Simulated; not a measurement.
# NCH4, a composed functional: a self-consistent calculation at fixed positions

Program: an electronic-structure code (development build), plane waves with its own PAW datasets. The system is an isolated atom, molecule or cluster in a periodic box.

## Input

Lengths are in Å, energies in eV and positions fractional. Keys for the starting density, mixing and convergence are left out.

```yaml
crystal:
  lattice:
    - [11.305354, 0.0, 0.0]
    - [0.0, 11.827098, 0.0]
    - [0.0, 0.0, 10.820536]
  atoms:
    - { symbol: "N", position: [0.533063841, 0.543750678, 0.580507929], spin: 1.0 }
    - { symbol: C, position: [0.50428765, 0.45982586, 0.484129185] }
    - { symbol: H, position: [0.488008463, 0.617064685, 0.556699101] }
    - { symbol: H, position: [0.480002608, 0.382935315, 0.527599384] }
    - { symbol: H, position: [0.425171849, 0.489609713, 0.437831287] }
    - { symbol: H, position: [0.574828151, 0.448897457, 0.419492071] }
kpoints:
  mp_grid: { grid: [1, 1, 1], shift: [0.0, 0.0, 0.0] }
magnetization:
  spin_polarized: true
scf:
  occupations: { method: fermi_dirac, width: 0.0179 }
hamiltonian:
  pseudopotentials: { kind: paw }
  xc: { exchange: r2scan, correlation: pbesol }
basis:
  ecutwfc: 500
```

## Result

- Free energy: -701.9110 eV per cell, -116.9852 eV per atom (its zero depends on the PAW datasets)
- Energy extrapolated to zero smearing: -701.9110 eV per cell
- Valence electrons: 13
- k-points at the start of the run: 1
- Spin: collinear
- Total spin moment of the cell: about 1.0 μB

Electrons near each atom are the smooth valence density's integral over a sphere (radii in Å: N 1.02, C 1.06, H 0.66). The spheres may overlap, only waves up to 11 Å⁻¹ are summed, and the values aren't ionic charges. The spin moments are the program's own, from other spheres that don't overlap.

| Atom | Electrons | Spin moment, μB |
|---|---|---|
| N 1 | 5.00 | 0.26 |
| C 2 | 4.76 | -0.01 |
| H 3 | 0.95 | -0.01 |
| H 4 | 0.92 | 0.01 |
| H 5 | 0.91 | 0.00 |
| H 6 | 0.90 | 0.03 |

Long-wave Fourier components of the smooth valence density, as its integral over the cell times exp(-iG·r), in electrons:

| h k l | d, Å | Re | Im |
|---|---|---|---|
| 0 1 0 | 11.827 | -11.8 | -0.01 |
| 1 0 0 | 11.305 | -12.2 | 1.02 |
| 0 0 1 | 10.820 | -11.6 | 1.78 |
| 1 1 0 | 8.172 | 10.9 | -0.96 |
| 1 -1 0 | 8.172 | 11.3 | -0.96 |
| 0 1 1 | 7.984 | 9.48 | -1.40 |
| 0 1 -1 | 7.984 | 11.5 | 1.73 |
| 1 0 1 | 7.817 | 10.4 | -2.55 |
| 1 0 -1 | 7.817 | 11.4 | 0.92 |
| 1 1 1 | 6.521 | -8.31 | 1.96 |
| 1 1 -1 | 6.521 | -11.1 | -0.71 |
| 1 -1 1 | 6.521 | -10.6 | 2.64 |
| 1 -1 -1 | 6.521 | -9.57 | -0.79 |
| 0 2 0 | 5.913 | 8.78 | -0.04 |

This state isn't known to be the ground state.
